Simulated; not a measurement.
# Mn2As2Rb2, r2SCAN: a self-consistent calculation at fixed positions

Program: an electronic-structure code (development build), plane waves with its own PAW datasets. The cell is a known structure type with other elements put in, at an estimated volume. It was generated, and needn't be a real material.

## Input

Lengths are in Å, energies in eV and positions fractional. Keys for the starting density, mixing and convergence are left out.

```yaml
crystal:
  lattice:
    - [4.30021, 0.0, 0.0]
    - [0.0, 4.30021, 0.0]
    - [0.0, 0.0, 8.018792]
  atoms:
    - { symbol: Mn, position: [0.0, 0.0, 0.0] }
    - { symbol: Mn, position: [0.5, 0.5, 0.0] }
    - { symbol: As, position: [0.0, 0.5, 0.1764] }
    - { symbol: As, position: [0.5, 0.0, 0.8236] }
    - { symbol: Rb, position: [0.0, 0.5, 0.6414] }
    - { symbol: Rb, position: [0.5, 0.0, 0.3586] }
kpoints:
  mp_grid: { grid: [4, 4, 3], shift: [0.5, 0.5, 0.5] }
magnetization:
  spin_polarized: false
scf:
  occupations: { method: gaussian, width: 0.0887 }
  lower_state_search: "off"
hamiltonian:
  pseudopotentials: { kind: paw }
  xc: r2scan
basis:
  ecutwfc: 500
```

## Result

- Free energy: -24091.9828 eV per cell, -4015.3305 eV per atom (its zero depends on the PAW datasets)
- Energy extrapolated to zero smearing: -24091.9757 eV per cell
- Valence electrons: 78
- k-points at the start of the run: 6
- Spin: not polarised

Electrons near each atom are the smooth valence density's integral over a sphere (radii in Å: Mn 1.40, As 1.40, Rb 1.40). The spheres may overlap, only waves up to 11 Å⁻¹ are summed, and the values aren't ionic charges.

| Atom | Electrons |
|---|---|
| Mn 1 | 14.30 |
| Mn 2 | 14.30 |
| As 3 | 14.17 |
| As 4 | 14.17 |
| Rb 5 | 7.50 |
| Rb 6 | 7.50 |

Long-wave Fourier components of the smooth valence density, as the integral over the cell of the density times exp(-iG·r), in electrons:

| h k l | d, Å | Re | Im |
|---|---|---|---|
| 0 0 1 | 8.019 | 31.2 | 0.00 |
| 0 0 2 | 4.009 | 7.23 | 0.00 |
| 0 1 1 | 3.790 | 0.00 | 12.5 |
| 0 1 -1 | 3.790 | 0.00 | -12.5 |
| 1 0 1 | 3.790 | 0.00 | -12.5 |
| 1 0 -1 | 3.790 | 0.00 | 12.5 |
| 1 1 0 | 3.041 | -7.95 | 0.00 |
| 1 -1 0 | 3.041 | -7.95 | 0.00 |
| 0 1 2 | 2.933 | 0.00 | 23.6 |
| 0 1 -2 | 2.933 | 0.00 | -23.6 |
| 1 0 2 | 2.933 | 0.00 | -23.6 |
| 1 0 -2 | 2.933 | 0.00 | 23.6 |
| 1 1 1 | 2.843 | 16.5 | 0.00 |
| 1 1 -1 | 2.843 | 16.5 | 0.00 |

This state isn't known to be the ground state. Spin polarisation was switched off, and a magnetic state may lie much lower.
